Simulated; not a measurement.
# Au2InCe, PBE: a self-consistent calculation at fixed positions

Program: an electronic-structure code (development build), plane waves with its own PAW datasets. The cell is a known structure type with other elements put in, then strained and with its atoms displaced. It was generated, and needn't be a real material.

## Input

Lengths are in Å, energies in eV and positions fractional. Keys for the starting density, mixing and convergence are left out.

```yaml
crystal:
  lattice:
    - [-0.006563, 3.469517, 3.469413]
    - [3.46902, -0.002138, 3.464987]
    - [3.467125, 3.463196, -0.000243]
  atoms:
    - { symbol: Au, position: [0.231697, 0.240491, 0.274685] }
    - { symbol: Au, position: [0.75514, 0.743672, 0.757085] }
    - { symbol: In, position: [0.50362, 0.484416, 0.488102] }
    - { symbol: Ce, position: [0.995604, 0.984701, 0.016158] }
kpoints:
  mp_grid: { grid: [5, 5, 5], shift: [0.0, 0.0, 0.5] }
magnetization:
  spin_polarized: false
scf:
  occupations: { method: fermi_dirac }
  lower_state_search: "off"
hamiltonian:
  pseudopotentials: { kind: paw }
  xc: pbe
basis:
  ecutwfc: 420
```

## Result

- Free energy: -38474.5148 eV per cell, -9618.6287 eV per atom (its zero depends on the PAW datasets)
- Energy extrapolated to zero smearing: -38474.4193 eV per cell
- Valence electrons: 63
- k-points at the start of the run: 63
- Spin: not polarised

Electrons near each atom are the smooth valence density's integral over a sphere (radii in Å: Au 1.40, In 1.40, Ce 1.40). The spheres may overlap, only waves up to 11 Å⁻¹ are summed, and the values aren't ionic charges.

| Atom | Electrons |
|---|---|
| Au 1 | 17.95 |
| Au 2 | 17.95 |
| In 3 | 11.52 |
| Ce 4 | 9.43 |

Long-wave Fourier components of the smooth valence density, as its integral over the cell times exp(-iG·r), in electrons:

| h k l | d, Å | Re | Im |
|---|---|---|---|
| 1 0 0 | 4.012 | -0.45 | 0.49 |
| 0 1 0 | 4.005 | -2.26 | -0.24 |
| 0 0 1 | 4.002 | -4.15 | -1.23 |
| 1 1 1 | 4.002 | -3.27 | -1.24 |
| 0 1 1 | 3.471 | -12.2 | 2.75 |
| 1 0 1 | 3.467 | -12.1 | 1.55 |
| 1 1 0 | 3.467 | -12.0 | -1.04 |
| 1 -1 0 | 2.456 | 28.0 | -1.10 |
| 1 0 -1 | 2.455 | 27.7 | 2.43 |
| 2 1 1 | 2.453 | 27.9 | 1.54 |
| 1 2 1 | 2.451 | 27.8 | 2.62 |
| 0 1 -1 | 2.450 | 27.7 | 3.53 |
| 1 1 2 | 2.450 | 27.7 | -0.92 |
| 1 -1 -1 | 2.095 | -4.92 | 0.88 |

This state isn't known to be the ground state.
